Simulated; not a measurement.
# Se2Sn2Hf2, a composed functional: a self-consistent calculation at fixed positions

Program: an electronic-structure code (development build), plane waves with its own PAW datasets. The cell is a known structure type with other elements put in, then strained and with its atoms displaced. It was generated, and needn't be a real material.

## Input

Lengths are in Å, energies in eV and positions fractional. Keys for the starting density, mixing and convergence are left out.

```yaml
crystal:
  lattice:
    - [3.761535, 0.012441, -0.012561]
    - [0.012441, 3.73614, 0.044956]
    - [-0.027913, 0.099902, 8.305868]
  atoms:
    - { symbol: Se, position: [0.002517, 0.461565, 0.602162] }
    - { symbol: Se, position: [0.500441, 0.016718, 0.362143] }
    - { symbol: Sn, position: [0.013586, 0.984066, 0.004202] }
    - { symbol: Sn, position: [0.52529, 0.507088, 0.986232] }
    - { symbol: Hf, position: [0.01687, 0.492274, 0.276558] }
    - { symbol: Hf, position: [0.485683, 0.015129, 0.738442] }
kpoints:
  mp_grid: { grid: [5, 5, 2], shift: [0.5, 0.0, 0.5] }
magnetization:
  spin_polarized: false
scf:
  occupations: { method: fermi_dirac }
  lower_state_search: "off"
hamiltonian:
  pseudopotentials: { kind: paw }
  xc: { exchange: r2scan, correlation: pbesol }
basis:
  ecutwfc: 500
```

## Result

- Free energy: -54557.2819 eV per cell, -9092.8803 eV per atom (its zero depends on the PAW datasets)
- Energy extrapolated to zero smearing: -54557.2749 eV per cell
- Valence electrons: 112
- k-points at the start of the run: 25
- Spin: not polarised

Electrons near each atom are the smooth valence density's integral over a sphere (radii in Å: Se 1.40, Sn 1.40, Hf 1.40). The spheres may overlap, only waves up to 11 Å⁻¹ are summed, and the values aren't ionic charges.

| Atom | Electrons |
|---|---|
| Se 1 | 15.28 |
| Se 2 | 15.33 |
| Sn 3 | 12.85 |
| Sn 4 | 12.88 |
| Hf 5 | 24.01 |
| Hf 6 | 23.99 |

Long-wave Fourier components of the smooth valence density, as its integral over the cell times exp(-iG·r), in electrons:

| h k l | d, Å | Re | Im |
|---|---|---|---|
| 0 0 1 | 8.304 | -1.99 | -1.41 |
| 0 0 2 | 4.152 | -17.9 | 5.36 |
| 1 0 0 | 3.761 | 0.05 | -3.34 |
| 0 1 0 | 3.735 | 0.19 | -5.71 |
| 0 1 1 | 3.438 | 4.98 | 25.1 |
| 1 0 -1 | 3.435 | -3.17 | 23.4 |
| 1 0 1 | 3.417 | -3.73 | -20.8 |
| 0 1 -1 | 3.376 | 1.70 | -15.5 |
| 0 1 2 | 2.811 | -6.45 | 13.6 |
| 1 0 -2 | 2.797 | 5.61 | 18.0 |
| 1 0 2 | 2.778 | 5.47 | -10.7 |
| 0 0 3 | 2.768 | 38.5 | 4.11 |
| 0 1 -2 | 2.744 | -3.78 | -7.59 |
| 1 1 0 | 2.659 | -37.1 | -1.54 |

This state isn't known to be the ground state.
